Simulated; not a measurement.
# Mo4B4, r2SCAN: a self-consistent calculation at fixed positions

Program: an electronic-structure code (development build), plane waves with its own PAW datasets. The cell is disordered. It was generated, and needn't be a real material.

## Input

Lengths are in Å, energies in eV and positions fractional. Keys for the starting density, mixing and convergence are left out.

```yaml
crystal:
  lattice:
    - [3.620353, -0.652834, 0.551594]
    - [0.253022, 5.014047, -0.459955]
    - [1.045728, 0.391841, 4.817499]
  atoms:
    - { symbol: Mo, position: [0.120929, 0.189841, 0.398619] }
    - { symbol: Mo, position: [0.659944, 0.986508, 0.892547] }
    - { symbol: Mo, position: [0.888662, 0.52443, 0.790249] }
    - { symbol: Mo, position: [0.01843, 0.69571, 0.269521] }
    - { symbol: B, position: [0.244038, 0.910943, 0.675378] }
    - { symbol: B, position: [0.732487, 0.310325, 0.199627] }
    - { symbol: B, position: [0.377649, 0.29689, 0.740884] }
    - { symbol: B, position: [0.607745, 0.976641, 0.340378] }
kpoints:
  mp_grid: { grid: [5, 4, 4], shift: [0.5, 0.0, 0.5] }
magnetization:
  spin_polarized: false
scf:
  occupations: { method: cold, width: 0.0645 }
  lower_state_search: "off"
hamiltonian:
  pseudopotentials: { kind: paw }
  xc: r2scan
basis:
  ecutwfc: 500
```

## Result

- Free energy: -20491.9440 eV per cell, -2561.4930 eV per atom (its zero depends on the PAW datasets)
- Energy extrapolated to zero smearing: -20491.9432 eV per cell
- Valence electrons: 68
- k-points at the start of the run: 40
- Spin: not polarised

Electrons near each atom are the smooth valence density's integral over a sphere (radii in Å: Mo 1.40, B 1.15). The spheres may overlap, only waves up to 11 Å⁻¹ are summed, and the values aren't ionic charges.

| Atom | Electrons |
|---|---|
| Mo 1 | 13.61 |
| Mo 2 | 13.37 |
| Mo 3 | 13.34 |
| Mo 4 | 13.03 |
| B 5 | 3.48 |
| B 6 | 3.47 |
| B 7 | 3.01 |
| B 8 | 3.61 |

Long-wave Fourier components of the smooth valence density, as the integral over the cell of the density times exp(-iG·r), in electrons:

| h k l | d, Å | Re | Im |
|---|---|---|---|
| 0 1 0 | 4.986 | 3.16 | 0.02 |
| 0 0 1 | 4.651 | -0.51 | 0.29 |
| 0 1 1 | 3.491 | 1.81 | 3.62 |
| 1 0 0 | 3.465 | 14.6 | 6.03 |
| 1 0 1 | 3.383 | -16.9 | 4.29 |
| 0 1 -1 | 3.318 | -0.35 | 7.37 |
| 1 -1 0 | 3.066 | -7.00 | -4.36 |
| 1 -1 1 | 2.951 | -10.4 | -3.48 |
| 1 1 1 | 2.669 | 1.06 | 2.38 |
| 1 1 0 | 2.666 | -13.6 | 2.47 |
| 0 2 0 | 2.493 | 2.67 | -6.39 |
| 1 0 -1 | 2.413 | 1.75 | 14.6 |
| 1 0 2 | 2.332 | -10.9 | 1.28 |
| 0 0 2 | 2.325 | -9.89 | 14.4 |

This state isn't known to be the ground state.
